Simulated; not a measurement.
# Co4Cl8, r2SCAN +U: a self-consistent calculation at fixed positions

Program: an electronic-structure code (development build), plane waves with its own PAW datasets. The cell is a known structure type with other elements put in, at an estimated volume. It was generated, and needn't be a real material.

## Input

Lengths are in Å, energies in eV and positions fractional. Keys for the starting density, mixing and convergence are left out.

```yaml
crystal:
  lattice:
    - [3.65823404, 3.65823404, 0.0]
    - [0.0, 3.65823404, 10.54955486]
    - [3.65823404, 0.0, 10.54955486]
  atoms:
    - { symbol: Co, position: [0.0, 0.0, 0.0], spin: 3.0 }
    - { symbol: Co, position: [0.5, 0.5, 0.5], spin: -3.0 }
    - { symbol: Co, position: [0.25, 0.25, 0.25], spin: 3.0 }
    - { symbol: Co, position: [0.75, 0.75, 0.75], spin: -3.0 }
    - { symbol: Cl, position: [0.1875, 0.3125, 0.8125] }
    - { symbol: Cl, position: [0.6875, 0.8125, 0.3125] }
    - { symbol: Cl, position: [0.4375, 0.0625, 0.5625] }
    - { symbol: Cl, position: [0.9375, 0.5625, 0.0625] }
    - { symbol: Cl, position: [0.0625, 0.9375, 0.4375] }
    - { symbol: Cl, position: [0.5625, 0.4375, 0.9375] }
    - { symbol: Cl, position: [0.3125, 0.6875, 0.1875] }
    - { symbol: Cl, position: [0.8125, 0.1875, 0.6875] }
kpoints:
  mp_grid: { grid: [4, 4, 4], shift: [0.0, 0.5, 0.5] }
magnetization:
  spin_polarized: true
scf:
  occupations: { method: fermi_dirac, width: 0.0387 }
  lower_state_search: "off"
hamiltonian:
  pseudopotentials: { kind: paw }
  xc: r2scan
  hubbard:
    projectors: all-electron-ortho-atomic
    sites: [{ species: Co, l: d, u_eff: 5.93 }]
basis:
  ecutwfc: 500
```

## Result

- Free energy: -29202.3772 eV per cell, -2433.5314 eV per atom (its zero depends on the PAW datasets)
- Energy extrapolated to zero smearing: -29202.3772 eV per cell
- Valence electrons: 124
- k-points at the start of the run: 12
- Spin: collinear
- Total spin moment of the cell: about 0.0 μB

Electrons near each atom are the smooth valence density's integral over a sphere (radii in Å: Co 1.39, Cl 1.28). The spheres may overlap, only waves up to 11 Å⁻¹ are summed, and the values aren't ionic charges. The spin moments are the program's own, from other spheres that don't overlap.

| Atom | Electrons | Spin moment, μB |
|---|---|---|
| Co 1 | 16.36 | 2.65 |
| Co 2 | 16.36 | -2.65 |
| Co 3 | 16.36 | 2.65 |
| Co 4 | 16.36 | -2.65 |
| Cl 5 | 6.33 | 0.00 |
| Cl 6 | 6.33 | 0.00 |
| Cl 7 | 6.33 | 0.00 |
| Cl 8 | 6.33 | 0.00 |
| Cl 9 | 6.33 | 0.00 |
| Cl 10 | 6.33 | 0.00 |
| Cl 11 | 6.33 | 0.00 |
| Cl 12 | 6.33 | 0.00 |

Long-wave Fourier components of the smooth valence density, as the integral over the cell of the density times exp(-iG·r), in electrons:

| h k l | d, Å | Re | Im |
|---|---|---|---|
| 0 2 2 | 5.275 | 59.8 | 0.00 |
| 1 2 1 | 3.456 | 52.4 | 0.00 |
| 1 -1 0 | 3.456 | 52.4 | 0.00 |
| 1 0 -1 | 3.456 | 52.4 | 0.00 |
| 1 1 2 | 3.456 | 52.4 | 0.00 |
| 1 3 2 | 3.006 | 0.00 | 28.4 |
| 1 -2 -1 | 3.006 | 0.00 | 28.4 |
| 1 -1 -2 | 3.006 | 0.00 | -28.4 |
| 1 2 3 | 3.006 | 0.00 | -28.4 |
| 0 4 4 | 2.637 | 23.8 | 0.00 |
| 0 1 -1 | 2.587 | 24.1 | 0.00 |
| 2 1 1 | 2.587 | 24.1 | 0.00 |
| 1 -3 -2 | 2.535 | 45.5 | 0.00 |
| 1 4 3 | 2.535 | 45.5 | 0.00 |

This state isn't known to be the ground state.
